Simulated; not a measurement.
# TaC2O2, r2SCAN: a self-consistent calculation at fixed positions

Program: an electronic-structure code (development build), plane waves with its own PAW datasets. The system is an isolated atom, molecule or cluster in a periodic box.

## Input

Lengths are in Å, energies in eV and positions fractional. Keys for the starting density, mixing and convergence are left out.

```yaml
crystal:
  lattice:
    - [12.101988, 0.0, 0.0]
    - [0.0, 12.786366, 0.0]
    - [0.0, 0.0, 12.715052]
  atoms:
    - { symbol: Ta, position: [0.375247967, 0.475903233, 0.579156403] }
    - { symbol: C, position: [0.402315934, 0.591717422, 0.425748039] }
    - { symbol: O, position: [0.420565665, 0.644836823, 0.357155155] }
    - { symbol: C, position: [0.544653141, 0.391700766, 0.620280198] }
    - { symbol: O, position: [0.624752033, 0.355163177, 0.642844845] }
kpoints:
  mp_grid: { grid: [1, 1, 1], shift: [0.0, 0.0, 0.0] }
magnetization:
  spin_polarized: true
scf:
  occupations: { method: gaussian, width: 0.1834 }
hamiltonian:
  pseudopotentials: { kind: paw }
  xc: r2scan
basis:
  ecutwfc: 500
```

## Result

- Free energy: -11575.2811 eV per cell, -2315.0562 eV per atom (its zero depends on the PAW datasets)
- Energy extrapolated to zero smearing: -11575.2791 eV per cell
- Valence electrons: 33
- k-points at the start of the run: 1
- Spin: collinear
- Total spin moment of the cell: about 5.0 μB

Electrons near each atom are the smooth valence density's integral over a sphere (radii in Å: Ta 1.40, C 1.06, O 0.95). The spheres may overlap, only waves up to 11 Å⁻¹ are summed, and the values aren't ionic charges. The spin moments are the program's own, from other spheres that don't overlap.

| Atom | Electrons | Spin moment, μB |
|---|---|---|
| Ta 1 | 10.87 | 1.68 |
| C 2 | 4.83 | 0.03 |
| O 3 | 6.03 | 0.07 |
| C 4 | 4.93 | 0.03 |
| O 5 | 6.06 | 0.07 |

Long-wave Fourier components of the smooth valence density, as its integral over the cell times exp(-iG·r), in electrons:

| h k l | d, Å | Re | Im |
|---|---|---|---|
| 0 1 0 | 12.786 | -25.7 | -2.21 |
| 0 0 1 | 12.715 | -24.4 | 6.81 |
| 1 0 0 | 12.102 | -24.9 | -8.48 |
| 0 1 1 | 9.016 | 30.1 | -4.68 |
| 0 1 -1 | 9.016 | 8.98 | 7.62 |
| 1 1 0 | 8.789 | 25.2 | 9.45 |
| 1 -1 0 | 8.789 | 13.2 | 7.30 |
| 1 0 1 | 8.766 | 15.3 | 3.31 |
| 1 0 -1 | 8.766 | 21.4 | 11.9 |
| 1 1 1 | 7.230 | -25.8 | -3.91 |
| 1 1 -1 | 7.230 | -10.7 | -12.3 |
| 1 -1 1 | 7.230 | -1.66 | -2.72 |
| 1 -1 -1 | 7.230 | -20.0 | -10.6 |
| 0 2 0 | 6.393 | 9.67 | 3.50 |

This state isn't known to be the ground state.
